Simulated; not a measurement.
# Nb2Ge2Pt2, a composed functional: a self-consistent calculation at fixed positions

Program: an electronic-structure code (development build), plane waves with its own PAW datasets. The cell is a known structure type with other elements put in, at an estimated volume. It was generated, and needn't be a real material.

## Input

Lengths are in Å, energies in eV and positions fractional. Keys for the starting density, mixing and convergence are left out.

```yaml
crystal:
  lattice:
    - [-2.08399611, 3.46069632, 3.61885228]
    - [4.16799121, 0.0, 0.0]
    - [2.08399611, 3.46069632, -3.61885228]
  atoms:
    - { symbol: Nb, position: [0.2031, 0.7031, 0.7969] }
    - { symbol: Nb, position: [0.6375, 0.6375, 0.3625] }
    - { symbol: Ge, position: [0.6082, 0.3287, 0.9508] }
    - { symbol: Ge, position: [0.0492, 0.3287, 0.3918] }
    - { symbol: Pt, position: [0.208, 0.9995, 0.209] }
    - { symbol: Pt, position: [0.791, 0.9995, 0.792] }
kpoints:
  mp_grid: { grid: [4, 5, 4], shift: [0.5, 0.0, 0.5] }
magnetization:
  spin_polarized: false
scf:
  occupations: { method: cold, width: 0.0213 }
  lower_state_search: "off"
hamiltonian:
  pseudopotentials: { kind: paw }
  xc: { exchange: r2scan, correlation: pbe }
basis:
  ecutwfc: 500
```

## Result

- Free energy: -42803.0507 eV per cell, -7133.8418 eV per atom (its zero depends on the PAW datasets)
- Energy extrapolated to zero smearing: -42803.0506 eV per cell
- Valence electrons: 90
- k-points at the start of the run: 26
- Spin: not polarised

Electrons near each atom are the smooth valence density's integral over a sphere (radii in Å: Nb 1.40, Ge 1.40, Pt 1.40). The spheres may overlap, only waves up to 11 Å⁻¹ are summed, and the values aren't ionic charges.

| Atom | Electrons |
|---|---|
| Nb 1 | 11.02 |
| Nb 2 | 11.02 |
| Ge 3 | 13.39 |
| Ge 4 | 13.39 |
| Pt 5 | 17.28 |
| Pt 6 | 17.28 |

Long-wave Fourier components of the smooth valence density, as its integral over the cell times exp(-iG·r), in electrons:

| h k l | d, Å | Re | Im |
|---|---|---|---|
| 0 0 1 | 5.002 | 6.14 | -1.94 |
| 1 0 0 | 5.002 | 6.14 | 1.94 |
| 1 0 -1 | 3.619 | 5.64 | 5.52 |
| 0 1 0 | 3.612 | 7.62 | -4.84 |
| 1 -1 -1 | 3.612 | 7.62 | -4.84 |
| 0 1 1 | 3.571 | 2.58 | 0.00 |
| 1 -1 0 | 3.571 | 2.58 | 0.00 |
| 1 0 1 | 3.461 | -25.2 | 0.00 |
| 0 1 -1 | 2.542 | 10.1 | -4.97 |
| 1 1 0 | 2.542 | 10.1 | -4.97 |
| 1 -1 -2 | 2.542 | 10.1 | -4.97 |
| 2 -1 -1 | 2.542 | 10.1 | -4.97 |
| 0 0 2 | 2.501 | -11.9 | 21.7 |
| 2 0 0 | 2.501 | -11.9 | -21.7 |

This state isn't known to be the ground state.
